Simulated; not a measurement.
# Pb8Pt2, PBE with spin-orbit coupling: a self-consistent calculation at fixed positions

Program: an electronic-structure code (development build), plane waves with its own PAW datasets. The cell is strained, with displaced atoms. It was generated, and needn't be a real material.

## Input

Lengths are in Å, energies in eV and positions fractional. Keys for the starting density, mixing and convergence are left out.

```yaml
crystal:
  lattice:
    - [6.57655, -0.126835, 0.041371]
    - [-0.126835, 6.772312, 0.093288]
    - [0.037112, 0.083685, 5.988327]
  atoms:
    - { symbol: Pb, position: [0.197054, 0.654785, 0.263089] }
    - { symbol: Pb, position: [0.324284, 0.159722, 0.284124] }
    - { symbol: Pb, position: [0.842447, 0.32672, 0.232374] }
    - { symbol: Pb, position: [0.677825, 0.837006, 0.284372] }
    - { symbol: Pb, position: [0.155642, 0.313464, 0.7473] }
    - { symbol: Pb, position: [0.280915, 0.804428, 0.778772] }
    - { symbol: Pb, position: [0.865012, 0.671813, 0.771551] }
    - { symbol: Pb, position: [0.679214, 0.165428, 0.754868] }
    - { symbol: Pt, position: [0.979603, 0.005278, 0.000119] }
    - { symbol: Pt, position: [0.476165, 0.486346, 0.013598] }
kpoints:
  mp_grid: { grid: [3, 3, 3], shift: [0.5, 0.0, 0.0] }
magnetization:
  noncollinear: true
  spin_orbit: true
scf:
  occupations: { method: cold, width: 0.0142 }
hamiltonian:
  pseudopotentials: { kind: paw_fr }
  xc: pbe
basis:
  ecutwfc: 420
```

## Result

- Free energy: -120675.8062 eV per cell, -12067.5806 eV per atom (its zero depends on the PAW datasets)
- Energy extrapolated to zero smearing: -120675.8061 eV per cell
- Valence electrons: 148
- k-points at the start of the run: 14
- Spin: spinor wavefunctions, with every site's spin moment under 0.01 μB

Electrons near each atom are the smooth valence density's integral over a sphere (radii in Å: Pb 1.40, Pt 1.40). The spheres may overlap, only waves up to 11 Å⁻¹ are summed, and the values aren't ionic charges.

| Atom | Electrons |
|---|---|
| Pb 1 | 12.12 |
| Pb 2 | 12.05 |
| Pb 3 | 12.08 |
| Pb 4 | 12.04 |
| Pb 5 | 12.11 |
| Pb 6 | 12.14 |
| Pb 7 | 12.12 |
| Pb 8 | 12.06 |
| Pt 9 | 17.10 |
| Pt 10 | 16.95 |

Long-wave Fourier components of the smooth valence density, as its integral over the cell times exp(-iG·r), in electrons:

| h k l | d, Å | Re | Im |
|---|---|---|---|
| 0 1 0 | 6.767 | 0.17 | -2.02 |
| 1 0 0 | 6.573 | 7.03 | -3.48 |
| 0 0 1 | 5.986 | 30.6 | -1.01 |
| 1 -1 0 | 4.808 | 7.90 | 5.22 |
| 1 1 0 | 4.627 | 13.4 | 7.59 |
| 0 1 1 | 4.547 | -2.88 | 0.30 |
| 1 0 1 | 4.455 | 2.95 | 8.27 |
| 0 1 -1 | 4.422 | -1.28 | -1.48 |
| 1 0 -1 | 4.397 | 2.40 | -6.09 |
| 1 -1 -1 | 3.767 | 17.3 | 3.85 |
| 1 -1 1 | 3.730 | 26.2 | -1.11 |
| 1 1 1 | 3.713 | 26.0 | 4.34 |
| 1 1 -1 | 3.611 | 32.7 | 0.64 |
| 0 2 0 | 3.383 | -12.5 | -2.81 |

This state isn't known to be the ground state.
